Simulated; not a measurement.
# V2O2I2, PBE +U with spin-orbit coupling: a self-consistent calculation at fixed positions

Program: an electronic-structure code (development build), plane waves with its own PAW datasets. The cell is a known structure type with other elements put in, then strained and with its atoms displaced. It was generated, and needn't be a real material.

## Input

Lengths are in Å, energies in eV and positions fractional. Keys for the starting density, mixing and convergence are left out.

```yaml
crystal:
  lattice:
    - [3.895655, -0.009955, -0.009513]
    - [-0.009955, 3.955286, -0.037966]
    - [-0.018044, -0.072009, 7.431455]
  atoms:
    - { symbol: V, position: [0.94678, 0.477327, 0.136012], spin: 2, spin_axis: [0.04945, 0.98107, -0.18721] }
    - { symbol: V, position: [0.525855, 0.967186, 0.833516], spin: 2, spin_axis: [0.4179, -0.62384, -0.66044] }
    - { symbol: O, position: [0.963771, 0.993727, 0.994245] }
    - { symbol: O, position: [0.546592, 0.534164, 0.02455] }
    - { symbol: I, position: [0.958271, 0.473854, 0.647575] }
    - { symbol: I, position: [0.471194, 0.995097, 0.362009] }
kpoints:
  mp_grid: { grid: [5, 5, 3], shift: [0.0, 0.5, 0.5] }
magnetization:
  noncollinear: true
  spin_orbit: true
scf:
  occupations: { method: fermi_dirac }
hamiltonian:
  pseudopotentials: { kind: paw_fr }
  xc: pbe
  hubbard:
    projectors: all-electron-ortho-atomic
    sites: [{ species: V, l: d, u_eff: 4.91 }]
basis:
  ecutwfc: 420
```

## Result

- Free energy: -21985.8611 eV per cell, -3664.3102 eV per atom (its zero depends on the PAW datasets)
- Energy extrapolated to zero smearing: -21985.8099 eV per cell
- Valence electrons: 72
- k-points at the start of the run: 75
- Spin: spinor wavefunctions
- Total spin moment of the cell: about (3.1, -1.9, -2.1) μB

Electrons near each atom are the smooth valence density's integral over a sphere (radii in Å: V 1.40, O 0.95, I 1.40). The spheres may overlap, only waves up to 11 Å⁻¹ are summed, and the values aren't ionic charges. The spin moments are the program's own, under a smooth weight round each atom that overlaps its neighbours', so an atom can show some of a neighbour's spin and they needn't add up to the total.

| Atom | Electrons | Spin moment (x, y, z), μB |
|---|---|---|
| V 1 | 12.09 | 1.31, -0.80, -0.89 |
| V 2 | 11.71 | 1.73, -1.04, -1.16 |
| O 3 | 5.59 | -0.06, 0.04, 0.04 |
| O 4 | 5.68 | 0.03, -0.02, -0.02 |
| I 5 | 15.16 | -0.07, 0.04, 0.05 |
| I 6 | 15.11 | -0.08, 0.05, 0.06 |

Eigenvalues of the Hubbard occupation matrices (spin and orbital together):

- V 1 3d: 0.05 0.08 0.10 0.11 0.17 0.19 0.22 0.34 0.97 0.98
- V 2 3d: 0.03 0.04 0.04 0.08 0.10 0.12 0.15 0.87 0.97 0.98

Long-wave Fourier components of the smooth valence density, as its integral over the cell times exp(-iG·r), in electrons:

| h k l | d, Å | Re | Im |
|---|---|---|---|
| 0 0 1 | 7.430 | 5.93 | 1.25 |
| 0 1 0 | 3.955 | 0.29 | 0.29 |
| 1 0 0 | 3.896 | -0.64 | 8.37 |
| 0 0 2 | 3.715 | -1.32 | -1.92 |
| 0 1 -1 | 3.519 | -1.16 | 4.66 |
| 0 1 1 | 3.463 | -2.48 | -0.21 |
| 1 0 -1 | 3.457 | 4.67 | 0.63 |
| 1 0 1 | 3.443 | -0.94 | 8.83 |
| 1 -1 0 | 2.782 | -25.2 | -0.49 |
| 1 1 0 | 2.768 | -24.5 | -10.7 |
| 0 1 -2 | 2.734 | 2.52 | -32.9 |
| 1 0 -2 | 2.695 | -3.56 | 30.3 |
| 0 1 2 | 2.682 | -5.28 | 33.8 |
| 1 0 2 | 2.682 | 7.61 | -28.7 |

This state isn't known to be the ground state.
